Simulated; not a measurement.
# B2Lu, a composed functional: a self-consistent calculation at fixed positions

Program: an electronic-structure code (development build), plane waves with its own PAW datasets. The cell is strained, with displaced atoms. It was generated, and needn't be a real material.

## Input

Lengths are in Å, energies in eV and positions fractional. Keys for the starting density, mixing and convergence are left out.

```yaml
crystal:
  lattice:
    - [3.341731, -0.028219, -0.053176]
    - [-1.695304, 2.793722, 0.050013]
    - [-0.060747, 0.0309, 3.829824]
  atoms:
    - { symbol: B, position: [0.332204, 0.657093, 0.496908] }
    - { symbol: B, position: [0.710148, 0.310963, 0.463515] }
    - { symbol: Lu, position: [0.973451, 0.9276, 0.981153] }
kpoints:
  mp_grid: { grid: [6, 6, 5], shift: [0.0, 0.0, 0.5] }
magnetization:
  spin_polarized: false
scf:
  occupations: { method: fermi_dirac }
  lower_state_search: "off"
hamiltonian:
  pseudopotentials: { kind: paw }
  xc:
    exchange: { pbe: { weight: 1.0, kappa: 0.974, mu: 0.2207 } }
    correlation: { pbe: { weight: 1.0, beta: 0.0821 } }
basis:
  ecutwfc: 420
```

## Result

- Free energy: -15043.8180 eV per cell, -5014.6060 eV per atom (its zero depends on the PAW datasets)
- Energy extrapolated to zero smearing: -15043.8011 eV per cell
- Valence electrons: 31
- k-points at the start of the run: 92
- Spin: not polarised

Electrons near each atom are the smooth valence density's integral over a sphere (radii in Å: B 1.15, Lu 1.40). The spheres may overlap, only waves up to 11 Å⁻¹ are summed, and the values aren't ionic charges.

| Atom | Electrons |
|---|---|
| B 1 | 2.99 |
| B 2 | 3.00 |
| Lu 3 | 23.12 |

Long-wave Fourier components of the smooth valence density, as the integral over the cell of the density times exp(-iG·r), in electrons:

| h k l | d, Å | Re | Im |
|---|---|---|---|
| 0 0 1 | 3.828 | 15.6 | 1.83 |
| 1 -1 0 | 2.885 | 14.4 | -4.38 |
| 1 0 0 | 2.842 | 15.5 | 2.90 |
| 0 1 0 | 2.779 | 13.6 | 7.10 |
| 1 -1 -1 | 2.344 | 14.5 | -6.17 |
| 1 0 -1 | 2.302 | 14.7 | 0.58 |
| 0 1 1 | 2.266 | 12.4 | 7.76 |
| 1 -1 1 | 2.265 | 14.7 | -2.46 |
| 1 0 1 | 2.262 | 14.2 | 3.93 |
| 0 1 -1 | 2.232 | 13.9 | 4.55 |
| 0 0 2 | 1.914 | 12.3 | 2.98 |
| 2 -1 0 | 1.670 | 10.2 | -1.32 |
| 1 -2 0 | 1.632 | 7.40 | -6.66 |
| 1 -1 -2 | 1.622 | 8.17 | -4.75 |

This state isn't known to be the ground state.
